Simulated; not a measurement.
# Zn2Th, PBE: a self-consistent calculation at fixed positions

Program: an electronic-structure code (development build), plane waves with its own PAW datasets. The cell is strained, with displaced atoms. It was generated, and needn't be a real material.

## Input

Lengths are in Å, energies in eV and positions fractional. Keys for the starting density, mixing and convergence are left out.

```yaml
crystal:
  lattice:
    - [4.555338, -0.199414, -0.038283]
    - [-2.450367, 4.171649, 0.012672]
    - [-0.031651, -0.006176, 3.905485]
  atoms:
    - { symbol: Zn, position: [0.346822, 0.73348, 0.518092] }
    - { symbol: Zn, position: [0.642392, 0.401588, 0.501181] }
    - { symbol: Th, position: [0.939572, 0.957611, 0.94956] }
kpoints:
  mp_grid: { grid: [5, 5, 5], shift: [0.0, 0.5, 0.0] }
magnetization:
  spin_polarized: false
scf:
  occupations: { method: gaussian, width: 0.1812 }
  lower_state_search: "off"
hamiltonian:
  pseudopotentials: { kind: paw }
  xc: pbe
basis:
  ecutwfc: 420
```

## Result

- Free energy: -19871.8470 eV per cell, -6623.9490 eV per atom (its zero depends on the PAW datasets)
- Energy extrapolated to zero smearing: -19871.8165 eV per cell
- Valence electrons: 36
- k-points at the start of the run: 63
- Spin: not polarised

Electrons near each atom are the smooth valence density's integral over a sphere (radii in Å: Zn 1.40, Th 1.40). The spheres may overlap, only waves up to 11 Å⁻¹ are summed, and the values aren't ionic charges.

| Atom | Electrons |
|---|---|
| Zn 1 | 11.33 |
| Zn 2 | 11.31 |
| Th 3 | 8.47 |

Long-wave Fourier components of the smooth valence density, as the integral over the cell of the density times exp(-iG·r), in electrons:

| h k l | d, Å | Re | Im |
|---|---|---|---|
| 1 -1 0 | 4.118 | -0.63 | -2.69 |
| 0 1 0 | 4.061 | -3.03 | 5.74 |
| 0 0 1 | 3.905 | -13.6 | 3.04 |
| 1 0 0 | 3.826 | -6.13 | 1.77 |
| 1 -1 -1 | 2.852 | 9.45 | 2.89 |
| 0 1 -1 | 2.821 | 11.6 | -3.40 |
| 1 -1 1 | 2.815 | 7.99 | 3.51 |
| 0 1 1 | 2.809 | 9.20 | -1.74 |
| 1 0 -1 | 2.755 | 11.9 | 1.01 |
| 1 0 1 | 2.711 | 12.4 | 1.56 |
| 1 -2 0 | 2.419 | 11.4 | 10.9 |
| 2 -1 0 | 2.271 | 13.5 | 7.25 |
| 1 1 0 | 2.242 | 14.0 | -4.17 |
| 1 -2 -1 | 2.061 | -6.39 | -11.0 |

This state isn't known to be the ground state.
